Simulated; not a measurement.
# K4Br4O12, r2SCAN: a self-consistent calculation at fixed positions

Program: an electronic-structure code (development build), plane waves with its own PAW datasets. The cell is strained, with displaced atoms. It was generated, and needn't be a real material.

## Input

Lengths are in Å, energies in eV and positions fractional. Keys for the starting density, mixing and convergence are left out.

```yaml
crystal:
  lattice:
    - [4.023859, -4.377375, 0.032793]
    - [4.656011, 4.404111, -0.220164]
    - [0.420704, 0.334987, 8.474625]
  atoms:
    - { symbol: K, position: [0.011663, 0.995781, 0.007485] }
    - { symbol: K, position: [0.994956, 0.03295, 0.522485] }
    - { symbol: K, position: [0.482516, 0.496564, 0.98757] }
    - { symbol: K, position: [0.527682, 0.536632, 0.4976] }
    - { symbol: Br, position: [0.020392, 0.477578, 0.232008] }
    - { symbol: Br, position: [0.009282, 0.521521, 0.773433] }
    - { symbol: Br, position: [0.488035, 0.984586, 0.232525] }
    - { symbol: Br, position: [0.485699, 0.012083, 0.758533] }
    - { symbol: O, position: [0.008933, 0.588753, 0.072188] }
    - { symbol: O, position: [0.024651, 0.584863, 0.564131] }
    - { symbol: O, position: [0.469889, 0.086182, 0.061598] }
    - { symbol: O, position: [0.461795, 0.095125, 0.557714] }
    - { symbol: O, position: [0.746411, 0.361564, 0.281139] }
    - { symbol: O, position: [0.738291, 0.368851, 0.789736] }
    - { symbol: O, position: [0.236093, 0.883294, 0.277489] }
    - { symbol: O, position: [0.235603, 0.886322, 0.783963] }
    - { symbol: O, position: [0.737399, 0.826683, 0.305696] }
    - { symbol: O, position: [0.710252, 0.854906, 0.773394] }
    - { symbol: O, position: [0.206473, 0.336287, 0.284203] }
    - { symbol: O, position: [0.207818, 0.370417, 0.791419] }
kpoints:
  mp_grid: { grid: [3, 3, 2], shift: [0.5, 0.0, 0.5] }
magnetization:
  spin_polarized: false
scf:
  occupations: { method: fermi_dirac }
  lower_state_search: "off"
hamiltonian:
  pseudopotentials: { kind: paw }
  xc: r2scan
basis:
  ecutwfc: 500
```

## Result

- Free energy: -24139.7071 eV per cell, -1206.9854 eV per atom (its zero depends on the PAW datasets)
- Energy extrapolated to zero smearing: -24139.7066 eV per cell
- Valence electrons: 136
- k-points at the start of the run: 9
- Spin: not polarised

Electrons near each atom are the smooth valence density's integral over a sphere (radii in Å: K 1.40, Br 1.40, O 0.95). The spheres may overlap, only waves up to 11 Å⁻¹ are summed, and the values aren't ionic charges.

| Atom | Electrons |
|---|---|
| K 1 | 7.88 |
| K 2 | 7.83 |
| K 3 | 7.90 |
| K 4 | 7.84 |
| Br 5 | 9.23 |
| Br 6 | 7.74 |
| Br 7 | 7.99 |
| Br 8 | 7.67 |
| O 9 | 5.96 |
| O 10 | 5.58 |
| O 11 | 5.86 |
| O 12 | 5.61 |
| O 13 | 5.60 |
| O 14 | 5.58 |
| O 15 | 5.73 |
| O 16 | 5.74 |
| O 17 | 5.51 |
| O 18 | 5.71 |
| O 19 | 5.95 |
| O 20 | 5.90 |

Long-wave Fourier components of the smooth valence density, as the integral over the cell of the density times exp(-iG·r), in electrons:

| h k l | d, Å | Re | Im |
|---|---|---|---|
| 0 0 1 | 8.488 | 1.80 | 0.93 |
| 0 1 0 | 6.409 | 0.21 | -0.41 |
| 1 0 0 | 5.945 | 1.93 | -4.75 |
| 0 1 1 | 5.188 | -1.45 | -0.72 |
| 0 1 -1 | 5.045 | -0.36 | -1.10 |
| 1 0 1 | 4.893 | 0.32 | -4.48 |
| 1 0 -1 | 4.846 | 0.28 | -2.16 |
| 1 -1 0 | 4.391 | -7.30 | -10.9 |
| 1 1 0 | 4.327 | -12.5 | 1.25 |
| 0 0 2 | 4.244 | -13.2 | 1.95 |
| 1 -1 -1 | 3.920 | -2.28 | -2.40 |
| 1 1 1 | 3.898 | -2.09 | 4.85 |
| 1 -1 1 | 3.881 | -2.92 | -2.49 |
| 1 1 -1 | 3.813 | 2.49 | 1.71 |

This state isn't known to be the ground state.
